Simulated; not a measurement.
# Cs2Pb2F6, r2SCAN: a self-consistent calculation at fixed positions

Program: an electronic-structure code (development build), plane waves with its own PAW datasets. The cell matches entry 1525672 of the Crystallography Open Database, at 0.979 times its volume per atom.

## Input

Lengths are in Å, energies in eV and positions fractional. Keys for the starting density, mixing and convergence are left out.

```yaml
crystal:
  lattice:
    - [3.400923, 1.963522, 5.335788]
    - [-3.400923, 1.963522, 5.335788]
    - [0.0, -3.927054, 5.335788]
  atoms:
    - { symbol: Cs, position: [0.2428, 0.2428, 0.2428] }
    - { symbol: Cs, position: [0.7428, 0.7428, 0.7428] }
    - { symbol: Pb, position: [0.9924, 0.9924, 0.9924] }
    - { symbol: Pb, position: [0.4924, 0.4924, 0.4924] }
    - { symbol: F, position: [0.7819, 0.6854, 0.2827] }
    - { symbol: F, position: [0.2827, 0.7819, 0.6854] }
    - { symbol: F, position: [0.6854, 0.2827, 0.7819] }
    - { symbol: F, position: [0.7827, 0.1854, 0.2819] }
    - { symbol: F, position: [0.1854, 0.2819, 0.7827] }
    - { symbol: F, position: [0.2819, 0.7827, 0.1854] }
kpoints:
  mp_grid: { grid: [3, 3, 3], shift: [0.5, 0.5, 0.5] }
magnetization:
  spin_polarized: false
scf:
  occupations: { method: fermi_dirac }
  lower_state_search: "off"
hamiltonian:
  pseudopotentials: { kind: paw }
  xc: r2scan
basis:
  ecutwfc: 500
```

## Result

- Free energy: -40081.7038 eV per cell, -4008.1704 eV per atom (its zero depends on the PAW datasets)
- Energy extrapolated to zero smearing: -40081.7038 eV per cell
- Valence electrons: 88
- k-points at the start of the run: 6
- Spin: not polarised

Electrons near each atom are the smooth valence density's integral over a sphere (radii in Å: Cs 1.40, Pb 1.40, F 0.96). The spheres may overlap, only waves up to 11 Å⁻¹ are summed, and the values aren't ionic charges.

| Atom | Electrons |
|---|---|
| Cs 1 | 6.68 |
| Cs 2 | 6.68 |
| Pb 3 | 11.85 |
| Pb 4 | 11.85 |
| F 5 | 6.71 |
| F 6 | 6.71 |
| F 7 | 6.71 |
| F 8 | 6.71 |
| F 9 | 6.71 |
| F 10 | 6.71 |

Long-wave Fourier components of the smooth valence density, as its integral over the cell times exp(-iG·r), in electrons:

| h k l | d, Å | Re | Im |
|---|---|---|---|
| 0 1 1 | 4.744 | 21.6 | -4.17 |
| 1 1 0 | 4.744 | 21.6 | -4.17 |
| 1 0 1 | 4.744 | 21.6 | -4.17 |
| 0 1 -1 | 3.401 | 12.5 | 0.00 |
| 1 0 -1 | 3.401 | 12.5 | 0.00 |
| 1 -1 0 | 3.401 | 12.5 | 0.00 |
| 1 2 1 | 3.310 | 12.3 | -0.13 |
| 1 1 2 | 3.310 | 12.3 | -0.13 |
| 2 1 1 | 3.310 | 12.3 | -0.13 |
| 0 2 1 | 2.868 | -12.4 | -0.01 |
| 1 2 0 | 2.868 | 12.4 | 0.01 |
| 1 0 2 | 2.868 | -12.4 | -0.01 |
| 2 1 0 | 2.868 | -12.4 | -0.01 |
| 0 1 2 | 2.868 | 12.4 | 0.01 |

This state isn't known to be the ground state.
